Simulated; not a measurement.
# Fe2S4Cs4, PBEsol: a self-consistent calculation at fixed positions

Program: an electronic-structure code (development build), plane waves with its own PAW datasets. The cell is a known structure type with other elements put in, at an estimated volume. It was generated, and needn't be a real material.

## Input

Lengths are in Å, energies in eV and positions fractional. Keys for the starting density, mixing and convergence are left out.

```yaml
crystal:
  lattice:
    - [0.0, 0.0, 6.45556536]
    - [7.63817991, 0.0, 0.0]
    - [3.81908996, 6.93515383, -3.22778319]
  atoms:
    - { symbol: Fe, position: [0.25, 0.0, 0.0] }
    - { symbol: Fe, position: [0.75, 0.0, 0.0] }
    - { symbol: S, position: [0.9047, 0.2732, 0.8094] }
    - { symbol: S, position: [0.0953, 0.7268, 0.1906] }
    - { symbol: S, position: [0.5953, 0.0826, 0.1906] }
    - { symbol: S, position: [0.4047, 0.9174, 0.8094] }
    - { symbol: Cs, position: [0.1504, 0.1924, 0.3008] }
    - { symbol: Cs, position: [0.8496, 0.8076, 0.6992] }
    - { symbol: Cs, position: [0.3496, 0.4932, 0.6992] }
    - { symbol: Cs, position: [0.6504, 0.5068, 0.3008] }
kpoints:
  mp_grid: { grid: [3, 3, 3], shift: [0.0, 0.0, 0.5] }
magnetization:
  spin_polarized: false
scf:
  occupations: { method: fermi_dirac }
  lower_state_search: "off"
hamiltonian:
  pseudopotentials: { kind: paw }
  xc: pbesol
basis:
  ecutwfc: 420
```

## Result

- Free energy: -34785.2738 eV per cell, -3478.5274 eV per atom (its zero depends on the PAW datasets)
- Energy extrapolated to zero smearing: -34785.0106 eV per cell
- Valence electrons: 92
- k-points at the start of the run: 8
- Spin: not polarised

Electrons near each atom are the smooth valence density's integral over a sphere (radii in Å: Fe 1.40, S 1.32, Cs 1.40). The spheres may overlap, only waves up to 11 Å⁻¹ are summed, and the values aren't ionic charges.

| Atom | Electrons |
|---|---|
| Fe 1 | 15.26 |
| Fe 2 | 15.26 |
| S 3 | 5.19 |
| S 4 | 5.19 |
| S 5 | 5.19 |
| S 6 | 5.19 |
| Cs 7 | 6.69 |
| Cs 8 | 6.69 |
| Cs 9 | 6.69 |
| Cs 10 | 6.69 |

Long-wave Fourier components of the smooth valence density, as its integral over the cell times exp(-iG·r), in electrons:

| h k l | d, Å | Re | Im |
|---|---|---|---|
| 0 0 1 | 6.935 | 28.7 | 0.00 |
| 0 1 0 | 6.691 | 28.2 | 0.00 |
| 0 1 1 | 6.691 | 28.2 | 0.00 |
| 1 -1 0 | 4.018 | 1.76 | 0.00 |
| 1 1 1 | 4.018 | -1.76 | 0.00 |
| 1 1 -1 | 4.018 | 1.76 | 0.00 |
| 1 -1 -2 | 4.018 | -1.76 | 0.00 |
| 0 1 2 | 3.955 | 33.8 | 0.00 |
| 0 1 -1 | 3.955 | 33.8 | 0.00 |
| 0 2 1 | 3.819 | 9.28 | 0.00 |
| 0 0 2 | 3.468 | 2.23 | 0.00 |
| 0 2 0 | 3.345 | 22.8 | 0.00 |
| 0 2 2 | 3.345 | 22.8 | 0.00 |
| 2 0 -1 | 3.228 | 1.93 | 0.00 |

This state isn't known to be the ground state.
